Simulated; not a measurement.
# Cs2Ni2Cl6, a composed functional: a self-consistent calculation at fixed positions

Program: an electronic-structure code (development build), plane waves with its own PAW datasets. The cell matches entry 1562945 of the Crystallography Open Database, at 0.964 times its volume per atom.

## Input

Lengths are in Å, energies in eV and positions fractional. Keys for the starting density, mixing and convergence are left out.

```yaml
crystal:
  lattice:
    - [7.03200798, 0.0, 0.0]
    - [-3.51600399, 6.08989573, 0.0]
    - [0.0, 0.0, 5.83670986]
  atoms:
    - { symbol: Cs, position: [0.3333, 0.6667, 0.75] }
    - { symbol: Cs, position: [0.6666, 0.3333, 0.25] }
    - { symbol: Ni, position: [0.0, 0.0, 0.0] }
    - { symbol: Ni, position: [0.0, 0.0, 0.5] }
    - { symbol: Cl, position: [0.15432, 0.30864, 0.25] }
    - { symbol: Cl, position: [0.84568, 0.15432, 0.75] }
    - { symbol: Cl, position: [0.69136, 0.84568, 0.25] }
    - { symbol: Cl, position: [0.84568, 0.69136, 0.75] }
    - { symbol: Cl, position: [0.15432, 0.84568, 0.25] }
    - { symbol: Cl, position: [0.30864, 0.15432, 0.75] }
kpoints:
  mp_grid: { grid: [3, 3, 3], shift: [0.0, 0.0, 0.0] }
magnetization:
  spin_polarized: false
scf:
  occupations: { method: fermi_dirac, width: 0.0737 }
  lower_state_search: "off"
hamiltonian:
  pseudopotentials: { kind: paw }
  xc:
    exchange: { pbe: { weight: 1.0, kappa: 0.913, mu: 0.2044 } }
    correlation: pbe
basis:
  ecutwfc: 420
```

## Result

- Free energy: -29458.6761 eV per cell, -2945.8676 eV per atom (its zero depends on the PAW datasets)
- Energy extrapolated to zero smearing: -29458.5519 eV per cell
- Valence electrons: 96
- k-points at the start of the run: 8
- Spin: not polarised

Electrons near each atom are the smooth valence density's integral over a sphere (radii in Å: Cs 1.40, Ni 1.38, Cl 1.28). The spheres may overlap, only waves up to 11 Å⁻¹ are summed, and the values aren't ionic charges.

| Atom | Electrons |
|---|---|
| Cs 1 | 6.72 |
| Cs 2 | 6.72 |
| Ni 3 | 17.52 |
| Ni 4 | 17.52 |
| Cl 5 | 6.24 |
| Cl 6 | 6.24 |
| Cl 7 | 6.24 |
| Cl 8 | 6.24 |
| Cl 9 | 6.24 |
| Cl 10 | 6.24 |

Long-wave Fourier components of the smooth valence density, as its integral over the cell times exp(-iG·r), in electrons:

| h k l | d, Å | Re | Im |
|---|---|---|---|
| 1 0 0 | 6.090 | 35.7 | 0.00 |
| 1 -1 0 | 6.090 | 35.7 | 0.00 |
| 0 1 0 | 6.090 | 35.7 | 0.00 |
| 1 0 1 | 4.214 | 1.49 | 0.00 |
| 1 0 -1 | 4.214 | -1.49 | 0.00 |
| 1 -1 1 | 4.214 | -1.49 | 0.00 |
| 1 -1 -1 | 4.214 | 1.49 | 0.00 |
| 0 1 1 | 4.214 | -1.49 | 0.00 |
| 0 1 -1 | 4.214 | 1.49 | 0.00 |
| 2 -1 0 | 3.516 | 28.5 | 0.00 |
| 1 1 0 | 3.516 | 28.5 | 0.00 |
| 1 -2 0 | 3.516 | 28.5 | 0.00 |
| 2 0 0 | 3.045 | 13.6 | 0.00 |
| 2 -2 0 | 3.045 | 13.6 | 0.00 |

This state isn't known to be the ground state.
